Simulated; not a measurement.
# Cs2PdC2, a composed functional: a self-consistent calculation at fixed positions

Program: an electronic-structure code (development build), plane waves with its own PAW datasets. The cell is strained, with displaced atoms. It was generated, and needn't be a real material.

## Input

Lengths are in Å, energies in eV and positions fractional. Keys for the starting density, mixing and convergence are left out.

```yaml
crystal:
  lattice:
    - [2.870953, 4.912559, -0.002024]
    - [-2.845594, 4.897918, -0.065372]
    - [0.059675, -0.036656, 5.314493]
  atoms:
    - { symbol: Cs, position: [0.327064, 0.330493, 0.291072] }
    - { symbol: Cs, position: [0.661091, 0.671335, 0.715901] }
    - { symbol: Pd, position: [0.984948, 0.013073, 0.002163] }
    - { symbol: C, position: [0.005342, 0.012001, 0.394974] }
    - { symbol: C, position: [0.014353, 0.999115, 0.622222] }
kpoints:
  mp_grid: { grid: [4, 4, 4], shift: [0.5, 0.5, 0.5] }
magnetization:
  spin_polarized: false
scf:
  occupations: { method: gaussian, width: 0.0201 }
  lower_state_search: "off"
hamiltonian:
  pseudopotentials: { kind: paw }
  xc:
    exchange: { pbe: { weight: 1.0, kappa: 0.918, mu: 0.1851 } }
    correlation: lda
basis:
  ecutwfc: 420
```

## Result

- Free energy: -18914.1349 eV per cell, -3782.8270 eV per atom (its zero depends on the PAW datasets)
- Energy extrapolated to zero smearing: -18914.1349 eV per cell
- Valence electrons: 44
- k-points at the start of the run: 32
- Spin: not polarised

Electrons near each atom are the smooth valence density's integral over a sphere (radii in Å: Cs 1.40, Pd 1.40, C 1.06). The spheres may overlap, only waves up to 11 Å⁻¹ are summed, and the values aren't ionic charges.

| Atom | Electrons |
|---|---|
| Cs 1 | 6.71 |
| Cs 2 | 6.71 |
| Pd 3 | 17.48 |
| C 4 | 4.39 |
| C 5 | 4.42 |

Long-wave Fourier components of the smooth valence density, as its integral over the cell times exp(-iG·r), in electrons:

| h k l | d, Å | Re | Im |
|---|---|---|---|
| 0 0 1 | 5.313 | 7.57 | 0.13 |
| 1 0 0 | 4.950 | 16.4 | 0.82 |
| 0 1 0 | 4.927 | 16.6 | -1.46 |
| 1 1 0 | 4.905 | 16.1 | -0.65 |
| 0 1 -1 | 3.661 | 17.4 | -0.87 |
| 1 0 1 | 3.644 | 3.03 | 1.48 |
| 1 1 -1 | 3.629 | 3.17 | 0.23 |
| 1 0 -1 | 3.600 | 16.7 | 1.94 |
| 1 1 1 | 3.579 | 16.8 | 0.70 |
| 0 1 1 | 3.566 | 2.71 | -0.70 |
| 1 -1 0 | 2.858 | 20.8 | 2.07 |
| 2 1 0 | 2.845 | 20.7 | 0.84 |
| 1 2 0 | 2.832 | 20.7 | -1.22 |
| 0 0 2 | 2.657 | 7.21 | -0.16 |

This state isn't known to be the ground state.
